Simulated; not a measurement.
# GdPb3, r2SCAN: a self-consistent calculation at fixed positions

Program: an electronic-structure code (development build), plane waves with its own PAW datasets. The cell is strained, with displaced atoms. It was generated, and needn't be a real material.

## Input

Lengths are in Å, energies in eV and positions fractional. Keys for the starting density, mixing and convergence are left out.

```yaml
crystal:
  lattice:
    - [4.775591, -0.023395, -0.007612]
    - [-0.023395, 4.762188, -0.036576]
    - [-0.007612, -0.036576, 4.827227]
  atoms:
    - { symbol: Gd, position: [0.979789, 0.99299, 0.971962] }
    - { symbol: Pb, position: [0.992809, 0.476677, 0.507153] }
    - { symbol: Pb, position: [0.490148, 0.999802, 0.512013] }
    - { symbol: Pb, position: [0.519782, 0.48605, 0.023283] }
kpoints:
  mp_grid: { grid: [4, 4, 4], shift: [0.0, 0.0, 0.5] }
magnetization:
  spin_polarized: false
scf:
  occupations: { method: fermi_dirac }
  lower_state_search: standard
hamiltonian:
  pseudopotentials: { kind: paw }
  xc: r2scan
basis:
  ecutwfc: 500
```

## Result

- Free energy: -45102.6549 eV per cell, -11275.6637 eV per atom (its zero depends on the PAW datasets)
- Energy extrapolated to zero smearing: -45102.6161 eV per cell
- Valence electrons: 60
- k-points at the start of the run: 32
- Spin: not polarised

Electrons near each atom are the smooth valence density's integral over a sphere (radii in Å: Gd 1.40, Pb 1.40). The spheres may overlap, only waves up to 11 Å⁻¹ are summed, and the values aren't ionic charges.

| Atom | Electrons |
|---|---|
| Gd 1 | 15.88 |
| Pb 2 | 12.10 |
| Pb 3 | 12.10 |
| Pb 4 | 12.11 |

Long-wave Fourier components of the smooth valence density, as the integral over the cell of the density times exp(-iG·r), in electrons:

| h k l | d, Å | Re | Im |
|---|---|---|---|
| 0 0 1 | 4.827 | 3.15 | 2.22 |
| 1 0 0 | 4.775 | 3.41 | 2.93 |
| 0 1 0 | 4.762 | 3.57 | -1.85 |
| 0 1 -1 | 3.416 | 3.09 | -2.57 |
| 1 0 -1 | 3.400 | 3.03 | -0.36 |
| 1 0 1 | 3.389 | 2.85 | 5.62 |
| 1 -1 0 | 3.389 | 2.92 | -0.45 |
| 0 1 1 | 3.364 | 2.79 | 4.48 |
| 1 1 0 | 3.355 | 3.07 | -0.47 |
| 1 -1 1 | 2.785 | 29.7 | -0.98 |
| 1 1 -1 | 2.772 | 30.1 | 3.25 |
| 1 -1 -1 | 2.762 | 30.1 | -0.81 |
| 1 1 1 | 2.738 | 29.2 | 2.99 |
| 0 0 2 | 2.413 | 24.8 | -0.09 |

This state isn't known to be the ground state. Spin polarisation was switched off, and a magnetic state may lie much lower.
